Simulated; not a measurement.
# HgCu2S4, r2SCAN +U: a self-consistent calculation at fixed positions

Program: an electronic-structure code (development build), plane waves with its own PAW datasets. The cell is a known structure type with other elements put in, at an estimated volume. It was generated, and needn't be a real material.

## Input

Lengths are in Å, energies in eV and positions fractional. Keys for the starting density, mixing and convergence are left out.

```yaml
crystal:
  lattice:
    - [0.0, 5.39192892, 0.0]
    - [5.39192892, 0.0, 0.0]
    - [2.69596396, 2.69596396, -5.0093495]
  atoms:
    - { symbol: Hg, position: [0.0, 0.0, 0.0] }
    - { symbol: Cu, position: [0.5, 0.5, 0.0], spin: 1.0 }
    - { symbol: Cu, position: [0.75, 0.25, 0.5], spin: -1.0 }
    - { symbol: S, position: [0.4049, 0.4092, 0.7252] }
    - { symbol: S, position: [0.5908, 0.1301, 0.2748] }
    - { symbol: S, position: [0.8699, 0.8656, 0.7252] }
    - { symbol: S, position: [0.1344, 0.5951, 0.2748] }
kpoints:
  mp_grid: { grid: [4, 4, 4], shift: [0.0, 0.0, 0.0] }
magnetization:
  spin_polarized: true
scf:
  occupations: { method: fermi_dirac, width: 0.0475 }
hamiltonian:
  pseudopotentials: { kind: paw }
  xc: r2scan
  hubbard:
    projectors: all-electron-ortho-atomic
    sites: [{ species: Cu, l: d, u: 7.42, j: 0.72 }]
basis:
  ecutwfc: 500
```

## Result

- Free energy: -30710.6306 eV per cell, -4387.2329 eV per atom (its zero depends on the PAW datasets)
- Energy extrapolated to zero smearing: -30710.6060 eV per cell
- Valence electrons: 82
- k-points at the start of the run: 14
- Spin: collinear
- Total spin moment of the cell: about -1.1 μB

Electrons near each atom are the smooth valence density's integral over a sphere (radii in Å: Hg 1.40, Cu 1.40, S 1.32). The spheres may overlap, only waves up to 11 Å⁻¹ are summed, and the values aren't ionic charges. The spin moments are the program's own, from other spheres that don't overlap.

| Atom | Electrons | Spin moment, μB |
|---|---|---|
| Hg 1 | 18.68 | -0.03 |
| Cu 2 | 18.99 | -0.07 |
| Cu 3 | 18.99 | -0.08 |
| S 4 | 5.26 | -0.14 |
| S 5 | 5.26 | -0.14 |
| S 6 | 5.26 | -0.14 |
| S 7 | 5.26 | -0.14 |

Long-wave Fourier components of the smooth valence density, as its integral over the cell times exp(-iG·r), in electrons:

| h k l | d, Å | Re | Im |
|---|---|---|---|
| 0 0 1 | 5.009 | 13.8 | 0.00 |
| 0 1 1 | 4.748 | -2.02 | 16.7 |
| 1 0 1 | 4.748 | -2.02 | -16.7 |
| 0 1 0 | 4.748 | -2.02 | -16.7 |
| 1 0 0 | 4.748 | -2.02 | 16.7 |
| 1 1 1 | 3.813 | 14.8 | 0.00 |
| 1 -1 0 | 3.813 | 14.8 | 0.00 |
| 1 1 2 | 3.034 | 41.8 | -10.1 |
| 1 1 0 | 3.034 | 41.8 | 10.1 |
| 1 -1 1 | 3.034 | 41.8 | 10.1 |
| 1 -1 -1 | 3.034 | 41.8 | -10.1 |
| 1 0 2 | 2.839 | -1.35 | 14.2 |
| 0 1 2 | 2.839 | -1.35 | -14.2 |
| 0 1 -1 | 2.839 | -1.35 | 14.2 |

This state isn't known to be the ground state.
